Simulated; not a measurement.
# ZrTe6Cs2, PBE: a self-consistent calculation at fixed positions

Program: an electronic-structure code (development build), plane waves with its own PAW datasets. The cell is a known structure type with other elements put in, at an estimated volume. It was generated, and needn't be a real material.

## Input

Lengths are in Å, energies in eV and positions fractional. Keys for the starting density, mixing and convergence are left out.

```yaml
crystal:
  lattice:
    - [3.900257, 6.75544, 0.0]
    - [-3.900257, 6.75544, 0.0]
    - [0.0, 0.0, 6.096813]
  atoms:
    - { symbol: Zr, position: [0.0, 0.0, 0.0] }
    - { symbol: Te, position: [0.16, 0.68, 0.198] }
    - { symbol: Te, position: [0.16, 0.16, 0.198] }
    - { symbol: Te, position: [0.68, 0.16, 0.198] }
    - { symbol: Te, position: [0.84, 0.32, 0.802] }
    - { symbol: Te, position: [0.32, 0.84, 0.802] }
    - { symbol: Te, position: [0.84, 0.84, 0.802] }
    - { symbol: Cs, position: [0.3333, 0.3334, 0.692] }
    - { symbol: Cs, position: [0.6667, 0.6666, 0.308] }
kpoints:
  mp_grid: { grid: [3, 3, 3], shift: [0.0, 0.0, 0.0] }
magnetization:
  spin_polarized: false
scf:
  occupations: { method: fermi_dirac }
  lower_state_search: "off"
hamiltonian:
  pseudopotentials: { kind: paw }
  xc: pbe
basis:
  ecutwfc: 420
```

## Result

- Free energy: -57403.8137 eV per cell, -6378.2015 eV per atom (its zero depends on the PAW datasets)
- Energy extrapolated to zero smearing: -57403.6548 eV per cell
- Valence electrons: 126
- k-points at the start of the run: 10
- Spin: not polarised

Electrons near each atom are the smooth valence density's integral over a sphere (radii in Å: Zr 1.40, Te 1.40, Cs 1.40). The spheres may overlap, only waves up to 11 Å⁻¹ are summed, and the values aren't ionic charges.

| Atom | Electrons |
|---|---|
| Zr 1 | 11.15 |
| Te 2 | 14.19 |
| Te 3 | 14.19 |
| Te 4 | 14.19 |
| Te 5 | 14.19 |
| Te 6 | 14.19 |
| Te 7 | 14.19 |
| Cs 8 | 6.69 |
| Cs 9 | 6.69 |

Long-wave Fourier components of the smooth valence density, as its integral over the cell times exp(-iG·r), in electrons:

| h k l | d, Å | Re | Im |
|---|---|---|---|
| 0 1 0 | 6.755 | 21.6 | 0.00 |
| 1 0 0 | 6.755 | 21.6 | 0.00 |
| 1 1 0 | 6.755 | 21.6 | 0.00 |
| 0 0 1 | 6.097 | 31.7 | 0.00 |
| 0 1 1 | 4.526 | 5.72 | 0.00 |
| 0 1 -1 | 4.526 | 25.3 | 0.00 |
| 1 0 1 | 4.526 | 5.72 | 0.00 |
| 1 0 -1 | 4.526 | 25.3 | 0.00 |
| 1 1 1 | 4.526 | 25.3 | 0.00 |
| 1 1 -1 | 4.526 | 5.72 | 0.00 |
| 1 2 0 | 3.900 | -5.53 | 0.00 |
| 1 -1 0 | 3.900 | -5.53 | 0.00 |
| 2 1 0 | 3.900 | -5.53 | 0.00 |
| 0 2 0 | 3.378 | -27.6 | 0.00 |

This state isn't known to be the ground state.
